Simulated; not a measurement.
# Sr2N2Gd4, LDA +U: a self-consistent calculation at fixed positions

Program: an electronic-structure code (development build), plane waves with its own PAW datasets. The cell is a known structure type with other elements put in, at an estimated volume. It was generated, and needn't be a real material.

## Input

Lengths are in Å, energies in eV and positions fractional. Keys for the starting density, mixing and convergence are left out.

```yaml
crystal:
  lattice:
    - [1.875464, 3.248395, 0.0]
    - [-1.875464, 3.248395, 0.0]
    - [0.0, 0.0, 21.459896]
  atoms:
    - { symbol: Sr, position: [0.3333, 0.3334, 0.75] }
    - { symbol: Sr, position: [0.6666, 0.6667, 0.25] }
    - { symbol: "N", position: [0.0, 0.0, 0.0] }
    - { symbol: "N", position: [0.0, 0.0, 0.5] }
    - { symbol: Gd, position: [0.3333, 0.3334, 0.0826] }
    - { symbol: Gd, position: [0.6666, 0.6667, 0.5826] }
    - { symbol: Gd, position: [0.3333, 0.3334, 0.4174] }
    - { symbol: Gd, position: [0.6667, 0.6667, 0.9174] }
kpoints:
  mp_grid: { grid: [6, 6, 1], shift: [0.0, 0.0, 0.5] }
magnetization:
  spin_polarized: false
scf:
  occupations: { method: fermi_dirac, width: 0.0597 }
hamiltonian:
  pseudopotentials: { kind: paw }
  xc: lda
  hubbard:
    projectors: all-electron-ortho-atomic
    sites: [{ species: Gd, l: f, u: 5.83, j: 0.85 }]
basis:
  ecutwfc: 420
```

## Result

- Free energy: -44115.1456 eV per cell, -5514.3932 eV per atom (its zero depends on the PAW datasets)
- Energy extrapolated to zero smearing: -44115.0986 eV per cell
- Valence electrons: 102
- k-points at the start of the run: 20
- Spin: not polarised

Electrons near each atom are the smooth valence density's integral over a sphere (radii in Å: Sr 1.40, N 1.02, Gd 1.40). The spheres may overlap, only waves up to 11 Å⁻¹ are summed, and the values aren't ionic charges.

| Atom | Electrons |
|---|---|
| Sr 1 | 8.04 |
| Sr 2 | 8.04 |
| N 3 | 4.47 |
| N 4 | 4.47 |
| Gd 5 | 15.84 |
| Gd 6 | 15.84 |
| Gd 7 | 15.84 |
| Gd 8 | 15.84 |

Eigenvalues of the Hubbard occupation matrices (for one spin):

- Gd 5 4f: 0.00 0.00 0.00 0.97 0.98 0.98 0.99
- Gd 6 4f: 0.00 0.00 0.00 0.97 0.98 0.98 0.99
- Gd 7 4f: 0.00 0.00 0.00 0.97 0.98 0.98 0.99
- Gd 8 4f: 0.00 0.00 0.00 0.97 0.98 0.98 0.99

Long-wave Fourier components of the smooth valence density, as its integral over the cell times exp(-iG·r), in electrons:

| h k l | d, Å | Re | Im |
|---|---|---|---|
| 0 0 2 | 10.730 | 26.2 | 0.00 |
| 0 0 4 | 5.365 | -4.35 | 0.00 |
| 0 0 6 | 3.577 | -51.1 | 0.00 |
| 0 1 0 | 3.248 | -20.2 | 0.01 |
| 1 0 0 | 3.248 | -20.2 | -0.01 |
| 1 1 0 | 3.248 | -20.2 | 0.00 |
| 0 1 1 | 3.212 | -10.8 | 0.00 |
| 0 1 -1 | 3.212 | 10.8 | 0.00 |
| 1 0 1 | 3.212 | -10.8 | 0.00 |
| 1 0 -1 | 3.212 | 10.8 | 0.00 |
| 1 1 1 | 3.212 | 10.8 | 0.00 |
| 1 1 -1 | 3.212 | -10.8 | 0.01 |
| 0 1 2 | 3.109 | 0.71 | 0.00 |
| 0 1 -2 | 3.109 | 0.71 | 0.00 |

This state isn't known to be the ground state.
